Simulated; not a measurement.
# O6Te2, PBE: a self-consistent calculation at fixed positions

Program: an electronic-structure code (development build), plane waves with its own PAW datasets. The cell is strained, with displaced atoms. It was generated, and needn't be a real material.

## Input

Lengths are in Å, energies in eV and positions fractional. Keys for the starting density, mixing and convergence are left out.

```yaml
crystal:
  lattice:
    - [2.155396, -4.22009, 0.186187]
    - [-0.026525, 2.876697, -4.294183]
    - [5.157774, 0.178693, 0.157197]
  atoms:
    - { symbol: O, position: [0.104308, 0.755485, 0.749446] }
    - { symbol: O, position: [0.498682, 0.341997, 0.758355] }
    - { symbol: O, position: [0.90143, 0.151273, 0.743697] }
    - { symbol: O, position: [0.906823, 0.249312, 0.247422] }
    - { symbol: O, position: [0.493029, 0.649275, 0.248123] }
    - { symbol: O, position: [0.099163, 0.855606, 0.254062] }
    - { symbol: Te, position: [0.989213, 0.998977, 0.007085] }
    - { symbol: Te, position: [0.01006, 0.506681, 0.504273] }
kpoints:
  mp_grid: { grid: [5, 4, 4], shift: [0.5, 0.0, 0.0] }
magnetization:
  spin_polarized: false
scf:
  occupations: { method: cold, width: 0.0109 }
  lower_state_search: "off"
hamiltonian:
  pseudopotentials: { kind: paw }
  xc: pbe
basis:
  ecutwfc: 420
```

## Result

- Free energy: -17354.0913 eV per cell, -2169.2614 eV per atom (its zero depends on the PAW datasets)
- Energy extrapolated to zero smearing: -17354.0913 eV per cell
- Valence electrons: 68
- k-points at the start of the run: 42
- Spin: not polarised

Electrons near each atom are the smooth valence density's integral over a sphere (radii in Å: O 0.95, Te 1.40). The spheres may overlap, only waves up to 11 Å⁻¹ are summed, and the values aren't ionic charges.

| Atom | Electrons |
|---|---|
| O 1 | 5.90 |
| O 2 | 5.91 |
| O 3 | 5.87 |
| O 4 | 5.89 |
| O 5 | 5.98 |
| O 6 | 5.85 |
| Te 7 | 15.72 |
| Te 8 | 15.76 |

Long-wave Fourier components of the smooth valence density, as its integral over the cell times exp(-iG·r), in electrons:

| h k l | d, Å | Re | Im |
|---|---|---|---|
| 0 0 1 | 4.490 | 0.06 | -0.21 |
| 0 1 0 | 4.209 | 0.56 | 0.21 |
| 1 -1 0 | 4.104 | 0.06 | 1.01 |
| 1 0 1 | 3.821 | -0.69 | 0.99 |
| 1 -1 1 | 3.638 | 27.4 | -0.85 |
| 0 1 1 | 3.614 | 26.4 | -1.14 |
| 1 0 0 | 3.497 | 26.3 | -0.51 |
| 0 1 -1 | 2.716 | 11.0 | -0.05 |
| 1 -1 -1 | 2.650 | 10.8 | 1.11 |
| 1 -2 0 | 2.583 | 5.86 | 0.30 |
| 1 0 2 | 2.545 | 11.0 | -1.21 |
| 1 1 1 | 2.395 | 4.91 | -0.77 |
| 2 -1 1 | 2.362 | 4.78 | -0.49 |
| 1 -1 2 | 2.288 | 0.84 | 0.48 |

This state isn't known to be the ground state.
